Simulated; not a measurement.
# O4Li2Er2, PBE: a self-consistent calculation at fixed positions

Program: an electronic-structure code (development build), plane waves with its own PAW datasets. The cell is a known structure type with other elements put in, at an estimated volume. It was generated, and needn't be a real material.

## Input

Lengths are in Å, energies in eV and positions fractional. Keys for the starting density, mixing and convergence are left out.

```yaml
crystal:
  lattice:
    - [4.8001978, 0.0, 0.0]
    - [0.0, 2.87005533, 0.0]
    - [0.0, 0.0, 6.349947]
  atoms:
    - { symbol: O, position: [0.25, 0.75, 0.875] }
    - { symbol: O, position: [0.75, 0.25, 0.125] }
    - { symbol: Li, position: [0.25, 0.25, 0.125] }
    - { symbol: Li, position: [0.75, 0.75, 0.875] }
    - { symbol: Er, position: [0.25, 0.25, 0.625] }
    - { symbol: Er, position: [0.75, 0.75, 0.375] }
    - { symbol: O, position: [0.25, 0.75, 0.375] }
    - { symbol: O, position: [0.75, 0.25, 0.625] }
kpoints:
  mp_grid: { grid: [4, 6, 3], shift: [0.5, 0.5, 0.5] }
magnetization:
  spin_polarized: true
scf:
  occupations: { method: gaussian, width: 0.0362 }
hamiltonian:
  pseudopotentials: { kind: paw }
  xc: pbe
basis:
  ecutwfc: 420
```

## Result

- Free energy: -26862.7628 eV per cell, -3357.8453 eV per atom (its zero depends on the PAW datasets)
- Energy extrapolated to zero smearing: -26862.7628 eV per cell
- Valence electrons: 74
- k-points at the start of the run: 36 (the crystal's symmetry wasn't imposed)
- Spin: collinear
- Total spin moment of the cell: about 6.0 μB

Electrons near each atom are the smooth valence density's integral over a sphere (radii in Å: O 0.95, Li 1.40, Er 1.40). The spheres may overlap, only waves up to 11 Å⁻¹ are summed, and the values aren't ionic charges. The spin moments are the program's own, from other spheres that don't overlap.

| Atom | Electrons | Spin moment, μB |
|---|---|---|
| O 1 | 5.69 | 0.09 |
| O 2 | 5.69 | 0.09 |
| Li 3 | 3.06 | 0.00 |
| Li 4 | 3.06 | 0.00 |
| Er 5 | 20.50 | 2.81 |
| Er 6 | 20.50 | 2.81 |
| O 7 | 5.77 | 0.04 |
| O 8 | 5.77 | 0.04 |

Long-wave Fourier components of the smooth valence density, as its integral over the cell times exp(-iG·r), in electrons:

| h k l | d, Å | Re | Im |
|---|---|---|---|
| 0 0 1 | 6.350 | -23.9 | 0.00 |
| 1 0 1 | 3.829 | 20.5 | 0.00 |
| 1 0 -1 | 3.829 | -20.5 | 0.00 |
| 0 0 2 | 3.175 | 0.07 | 0.00 |
| 1 0 2 | 2.648 | -13.4 | 0.00 |
| 1 0 -2 | 2.648 | 13.4 | 0.00 |
| 0 1 1 | 2.615 | 16.0 | 0.00 |
| 0 1 -1 | 2.615 | -16.0 | 0.00 |
| 1 1 0 | 2.463 | -12.8 | 0.00 |
| 1 -1 0 | 2.463 | 12.8 | 0.00 |
| 2 0 0 | 2.400 | -43.2 | 0.00 |
| 1 1 1 | 2.297 | 14.2 | 0.00 |
| 1 1 -1 | 2.297 | 14.2 | 0.00 |
| 1 -1 1 | 2.297 | -14.2 | 0.00 |

This state isn't known to be the ground state. An open f shell has many self-consistent states, and a run often ends in a higher one.
